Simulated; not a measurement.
# Sr4Sn2S8, a composed functional: a self-consistent calculation at fixed positions

Program: an electronic-structure code (development build), plane waves with its own PAW datasets. The cell is strained, with displaced atoms. It was generated, and needn't be a real material.

## Input

Lengths are in Å, energies in eV and positions fractional. Keys for the starting density, mixing and convergence are left out.

```yaml
crystal:
  lattice:
    - [-10.131408, -0.180376, 0.302208]
    - [-0.202907, -5.170924, 3.583811]
    - [-0.016493, 5.22794, 3.664975]
  atoms:
    - { symbol: Sr, position: [0.999111, 0.210714, 0.215599] }
    - { symbol: Sr, position: [0.502253, 0.209952, 0.201088] }
    - { symbol: Sr, position: [0.748541, 0.486552, 0.872596] }
    - { symbol: Sr, position: [0.246434, 0.854352, 0.478824] }
    - { symbol: Sn, position: [0.752836, 0.89532, 0.452792] }
    - { symbol: Sn, position: [0.250177, 0.444175, 0.892528] }
    - { symbol: S, position: [0.938807, 0.102151, 0.655771] }
    - { symbol: S, position: [0.0589, 0.64199, 0.100818] }
    - { symbol: S, position: [0.558607, 0.1084, 0.641673] }
    - { symbol: S, position: [0.444267, 0.65109, 0.103946] }
    - { symbol: S, position: [0.750661, 0.505411, 0.383725] }
    - { symbol: S, position: [0.249575, 0.376756, 0.50744] }
    - { symbol: S, position: [0.754509, 0.95113, 0.095247] }
    - { symbol: S, position: [0.250343, 0.10192, 0.945664] }
kpoints:
  mp_grid: { grid: [2, 3, 3], shift: [0.0, 0.0, 0.0] }
magnetization:
  spin_polarized: false
scf:
  occupations: { method: cold, width: 0.0348 }
  lower_state_search: "off"
hamiltonian:
  pseudopotentials: { kind: paw }
  xc: { exchange: b88, correlation: lyp }
basis:
  ecutwfc: 420
```

## Result

- Free energy: -33580.4508 eV per cell, -2398.6036 eV per atom (its zero depends on the PAW datasets)
- Energy extrapolated to zero smearing: -33580.4508 eV per cell
- Valence electrons: 116
- k-points at the start of the run: 10
- Spin: not polarised

Electrons near each atom are the smooth valence density's integral over a sphere (radii in Å: Sr 1.40, Sn 1.40, S 1.32). The spheres may overlap, only waves up to 11 Å⁻¹ are summed, and the values aren't ionic charges.

| Atom | Electrons |
|---|---|
| Sr 1 | 8.00 |
| Sr 2 | 8.01 |
| Sr 3 | 8.02 |
| Sr 4 | 8.01 |
| Sn 5 | 12.44 |
| Sn 6 | 12.50 |
| S 7 | 5.33 |
| S 8 | 5.37 |
| S 9 | 5.35 |
| S 10 | 5.30 |
| S 11 | 5.41 |
| S 12 | 5.41 |
| S 13 | 5.44 |
| S 14 | 5.49 |

Long-wave Fourier components of the smooth valence density, as its integral over the cell times exp(-iG·r), in electrons:

| h k l | d, Å | Re | Im |
|---|---|---|---|
| 1 0 0 | 10.113 | 0.44 | 0.36 |
| 0 0 1 | 5.988 | 1.90 | -8.74 |
| 0 1 0 | 5.892 | 1.18 | -9.33 |
| 1 1 0 | 5.253 | -6.82 | 12.2 |
| 1 0 1 | 5.220 | 6.41 | -11.4 |
| 0 1 -1 | 5.196 | -23.2 | -0.89 |
| 1 0 -1 | 5.088 | -7.59 | -11.1 |
| 2 0 0 | 5.056 | -26.8 | 0.10 |
| 1 -1 0 | 4.943 | 7.24 | 11.5 |
| 1 1 -1 | 4.692 | -1.28 | 0.10 |
| 1 -1 1 | 4.555 | 1.32 | 0.47 |
| 2 1 0 | 3.977 | 7.39 | -13.0 |
| 2 0 1 | 3.920 | 7.68 | -14.0 |
| 2 0 -1 | 3.809 | 7.60 | 13.8 |

This state isn't known to be the ground state.
